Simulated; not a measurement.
# Yb2Ni2Al4, PBEsol: a self-consistent calculation at fixed positions

Program: an electronic-structure code (development build), plane waves with its own PAW datasets. The cell matches entry 8104529 of the Crystallography Open Database, at 0.980 times its volume per atom.

## Input

Lengths are in Å, energies in eV and positions fractional. Keys for the starting density, mixing and convergence are left out.

```yaml
crystal:
  lattice:
    - [2.00650238, 4.91121777, 0.0]
    - [2.00650238, -4.91121777, 0.0]
    - [0.0, 0.0, -6.77806655]
  symmetry: { detect: false, time_reversal: true }
  atoms:
    - { symbol: Yb, position: [0.4359, 0.5641, 0.75], spin: 1.0 }
    - { symbol: Yb, position: [0.5641, 0.4359, 0.25], spin: 1.0 }
    - { symbol: Ni, position: [0.7144, 0.2856, 0.75], spin: 2.0 }
    - { symbol: Ni, position: [0.2856, 0.7144, 0.25], spin: 2.0 }
    - { symbol: Al, position: [0.151, 0.849, 0.946] }
    - { symbol: Al, position: [0.849, 0.151, 0.446] }
    - { symbol: Al, position: [0.849, 0.151, 0.054] }
    - { symbol: Al, position: [0.151, 0.849, 0.554] }
kpoints:
  mp_grid: { grid: [5, 5, 3], shift: [0.5, 0.5, 0.5] }
magnetization:
  spin_polarized: true
scf:
  occupations: { method: fermi_dirac }
  lower_state_search: "off"
hamiltonian:
  pseudopotentials: { kind: paw }
  xc: pbesol
basis:
  ecutwfc: 420
```

## Result

- Free energy: -41065.6973 eV per cell, -5133.2122 eV per atom (its zero depends on the PAW datasets)
- Energy extrapolated to zero smearing: -41065.5249 eV per cell
- Valence electrons: 96
- k-points at the start of the run: 38
- Spin: collinear, with every site's spin moment under 0.01 μB

Electrons near each atom are the smooth valence density's integral over a sphere (radii in Å: Yb 1.40, Ni 1.38, Al 1.40). The spheres may overlap, only waves up to 11 Å⁻¹ are summed, and the values aren't ionic charges.

| Atom | Electrons |
|---|---|
| Yb 1 | 22.17 |
| Yb 2 | 22.17 |
| Ni 3 | 17.96 |
| Ni 4 | 17.96 |
| Al 5 | 2.31 |
| Al 6 | 2.31 |
| Al 7 | 2.31 |
| Al 8 | 2.31 |

Long-wave Fourier components of the smooth valence density, as its integral over the cell times exp(-iG·r), in electrons:

| h k l | d, Å | Re | Im |
|---|---|---|---|
| 1 -1 0 | 4.911 | -3.06 | 0.00 |
| 1 -1 1 | 3.977 | -12.6 | 0.00 |
| 1 -1 -1 | 3.977 | 12.6 | 0.00 |
| 0 1 0 | 3.715 | -38.0 | 0.00 |
| 1 0 0 | 3.715 | -38.0 | 0.00 |
| 0 0 2 | 3.389 | -61.5 | 0.00 |
| 0 1 1 | 3.258 | 13.4 | 0.00 |
| 0 1 -1 | 3.258 | -13.4 | 0.00 |
| 1 0 1 | 3.258 | -13.4 | 0.00 |
| 1 0 -1 | 3.258 | 13.4 | 0.00 |
| 1 -1 2 | 2.789 | 1.60 | 0.00 |
| 1 -1 -2 | 2.789 | 1.60 | 0.00 |
| 1 -2 0 | 2.537 | 4.34 | 0.00 |
| 2 -1 0 | 2.537 | 4.34 | 0.00 |

This state isn't known to be the ground state.
